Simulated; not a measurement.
# H4Y, PBE: a self-consistent calculation at fixed positions

Program: an electronic-structure code (development build), plane waves with its own PAW datasets. The cell is a crystal's, with a point defect. It was generated, and needn't be a real material.

## Input

Lengths are in Å, energies in eV and positions fractional. Keys for the starting density, mixing and convergence are left out.

```yaml
crystal:
  lattice:
    - [-2.61524, 5.12457, 2.505039]
    - [2.661787, -0.034696, 2.620978]
    - [2.599798, 2.540918, 0.027292]
  atoms:
    - { symbol: H, position: [0.134345, 0.387203, 0.243329] }
    - { symbol: H, position: [0.645278, 0.930393, 0.200813] }
    - { symbol: H, position: [0.396102, 0.165146, 0.655809] }
    - { symbol: H, position: [0.881944, 0.663255, 0.729375] }
    - { symbol: "Y", position: [0.492912, 0.442356, 0.025887] }
kpoints:
  mp_grid: { grid: [3, 6, 6], shift: [0.0, 0.0, 0.0] }
magnetization:
  spin_polarized: false
scf:
  occupations: { method: methfessel_paxton, width: 0.2717 }
  lower_state_search: "off"
hamiltonian:
  pseudopotentials: { kind: paw }
  xc: pbe
basis:
  ecutwfc: 420
```

## Result

- Free energy: -3910.1833 eV per cell, -782.0367 eV per atom (its zero depends on the PAW datasets)
- Energy extrapolated to zero smearing: -3910.1851 eV per cell
- Valence electrons: 15
- k-points at the start of the run: 56
- Spin: not polarised

Electrons near each atom are the smooth valence density's integral over a sphere (radii in Å: H 0.66, Y 1.40). The spheres may overlap, only waves up to 11 Å⁻¹ are summed, and the values aren't ionic charges.

| Atom | Electrons |
|---|---|
| H 1 | 0.55 |
| H 2 | 0.66 |
| H 3 | 0.72 |
| H 4 | 0.50 |
| Y 5 | 8.91 |

Long-wave Fourier components of the smooth valence density, as the integral over the cell of the density times exp(-iG·r), in electrons:

| h k l | d, Å | Re | Im |
|---|---|---|---|
| 1 0 0 | 5.911 | -8.54 | -0.27 |
| 0 1 1 | 3.158 | -5.58 | -0.84 |
| 0 1 0 | 3.153 | -4.95 | -2.23 |
| 1 0 1 | 3.084 | -5.18 | 0.95 |
| 1 -1 0 | 3.045 | 5.19 | -1.62 |
| 1 1 1 | 2.990 | 5.43 | 1.29 |
| 2 0 0 | 2.956 | 5.25 | 0.40 |
| 0 0 1 | 2.950 | 4.89 | -0.92 |
| 1 -1 -1 | 2.618 | 1.87 | -0.34 |
| 1 1 0 | 2.577 | 1.59 | 2.56 |
| 2 0 1 | 2.560 | 1.80 | -0.57 |
| 2 -1 0 | 2.409 | -3.82 | 1.08 |
| 2 1 1 | 2.353 | -3.96 | -1.12 |
| 1 0 -1 | 2.345 | -3.58 | -0.45 |

This state isn't known to be the ground state.
